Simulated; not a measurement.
# Pt3F, PBEsol with spin-orbit coupling: a self-consistent calculation at fixed positions

Program: an electronic-structure code (development build), plane waves with its own PAW datasets. The cell is a known structure type with other elements put in, at an estimated volume. It was generated, and needn't be a real material.

## Input

Lengths are in Å, energies in eV and positions fractional. Keys for the starting density, mixing and convergence are left out.

```yaml
crystal:
  lattice:
    - [3.750372, 0.0, 0.0]
    - [0.0, 3.750372, 0.0]
    - [0.0, 0.0, 3.750372]
  atoms:
    - { symbol: Pt, position: [0.0, 0.5, 0.5] }
    - { symbol: Pt, position: [0.5, 0.0, 0.5] }
    - { symbol: Pt, position: [0.5, 0.5, 0.0] }
    - { symbol: F, position: [0.0, 0.0, 0.0] }
kpoints:
  mp_grid: { grid: [5, 5, 5], shift: [0.0, 0.0, 0.0] }
magnetization:
  noncollinear: true
  spin_orbit: true
scf:
  occupations: { method: methfessel_paxton, width: 0.0526 }
hamiltonian:
  pseudopotentials: { kind: paw_fr }
  xc: pbesol
basis:
  ecutwfc: 420
```

## Result

- Free energy: -38049.6482 eV per cell, -9512.4121 eV per atom (its zero depends on the PAW datasets)
- Energy extrapolated to zero smearing: -38049.6487 eV per cell
- Valence electrons: 61
- k-points at the start of the run: 10
- Spin: spinor wavefunctions, with every site's spin moment under 0.01 μB

Electrons near each atom are the smooth valence density's integral over a sphere (radii in Å: Pt 1.40, F 0.96). The spheres may overlap, only waves up to 11 Å⁻¹ are summed, and the values aren't ionic charges.

| Atom | Electrons |
|---|---|
| Pt 1 | 17.11 |
| Pt 2 | 17.11 |
| Pt 3 | 17.11 |
| F 4 | 6.63 |

Long-wave Fourier components of the smooth valence density, as its integral over the cell times exp(-iG·r), in electrons:

| h k l | d, Å | Re | Im |
|---|---|---|---|
| 0 0 1 | 3.750 | -6.81 | 0.00 |
| 0 1 0 | 3.750 | -6.81 | 0.00 |
| 1 0 0 | 3.750 | -6.81 | 0.00 |
| 0 1 1 | 2.652 | -4.41 | 0.00 |
| 0 1 -1 | 2.652 | -4.41 | 0.00 |
| 1 0 1 | 2.652 | -4.41 | 0.00 |
| 1 0 -1 | 2.652 | -4.41 | 0.00 |
| 1 1 0 | 2.652 | -4.41 | 0.00 |
| 1 -1 0 | 2.652 | -4.41 | 0.00 |
| 1 1 1 | 2.165 | 26.0 | 0.00 |
| 1 1 -1 | 2.165 | 26.0 | 0.00 |
| 1 -1 1 | 2.165 | 26.0 | 0.00 |
| 1 -1 -1 | 2.165 | 26.0 | 0.00 |
| 0 0 2 | 1.875 | 20.6 | 0.00 |

This state isn't known to be the ground state.
